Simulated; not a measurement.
# F4Ti, a composed functional: a self-consistent calculation at fixed positions

Program: an electronic-structure code (development build), plane waves with its own PAW datasets. The cell is a known structure type with other elements put in, at an estimated volume. It was generated, and needn't be a real material.

## Input

Lengths are in Å, energies in eV and positions fractional. Keys for the starting density, mixing and convergence are left out.

```yaml
crystal:
  lattice:
    - [0.0, 3.87448064, 0.0]
    - [3.87448064, 0.0, 0.0]
    - [1.93724082, 1.93724082, -3.66283056]
  atoms:
    - { symbol: F, position: [0.245, 0.245, 0.51] }
    - { symbol: F, position: [0.755, 0.755, 0.49] }
    - { symbol: F, position: [0.5, 0.0, 0.0] }
    - { symbol: F, position: [0.0, 0.5, 0.0] }
    - { symbol: Ti, position: [0.0, 0.0, 0.0], spin: 1.0 }
kpoints:
  mp_grid: { grid: [3, 3, 3], shift: [0, 0, 0] }
magnetization:
  spin_polarized: true
scf:
  occupations: { method: fermi_dirac }
hamiltonian:
  pseudopotentials: { kind: paw }
  xc: { preset: r2scan0, exx: 0.063 }
basis:
  ecutwfc: 500
```

## Result

The hybrid ran on the mesh above. Its free energy and density were then corrected to a 5×5×5 mesh, by adding the change that an r2SCAN run showed between the two meshes.

- Free energy: -5748.7607 eV per cell, -1149.7521 eV per atom (its zero depends on the PAW datasets)
- Valence electrons: 40
- k-points at the start of the run: 6
- Spin: collinear, with every site's spin moment under 0.01 μB

Electrons near each atom are the smooth valence density's integral over a sphere (radii in Å: F 0.96, Ti 1.40). The spheres may overlap, only waves up to 11 Å⁻¹ are summed, and the values aren't ionic charges.

| Atom | Electrons |
|---|---|
| F 1 | 6.75 |
| F 2 | 6.75 |
| F 3 | 6.79 |
| F 4 | 6.79 |
| Ti 5 | 12.17 |

Long-wave Fourier components of the smooth valence density, as the integral over the cell of the density times exp(-iG·r), in electrons:

| h k l | d, Å | Re | Im |
|---|---|---|---|
| 0 0 1 | 3.663 | 7.84 | 0.00 |
| 0 1 0 | 3.425 | 8.03 | 0.00 |
| 0 1 1 | 3.425 | 8.03 | 0.00 |
| 1 0 0 | 3.425 | 8.03 | 0.00 |
| 1 0 1 | 3.425 | 8.03 | 0.00 |
| 1 1 1 | 2.740 | 6.56 | 0.00 |
| 1 -1 0 | 2.740 | 6.56 | 0.00 |
| 1 1 0 | 2.194 | -12.3 | 0.00 |
| 1 -1 1 | 2.194 | -12.3 | 0.00 |
| 1 -1 -1 | 2.194 | -12.3 | 0.00 |
| 1 1 2 | 2.194 | -12.3 | 0.00 |
| 0 1 2 | 2.066 | 4.00 | 0.00 |
| 0 1 -1 | 2.066 | 4.00 | 0.00 |
| 1 0 2 | 2.066 | 4.00 | 0.00 |

This state isn't known to be the ground state. A hybrid can settle in a wrong state on a partly filled d or f shell, so these values are doubtful.
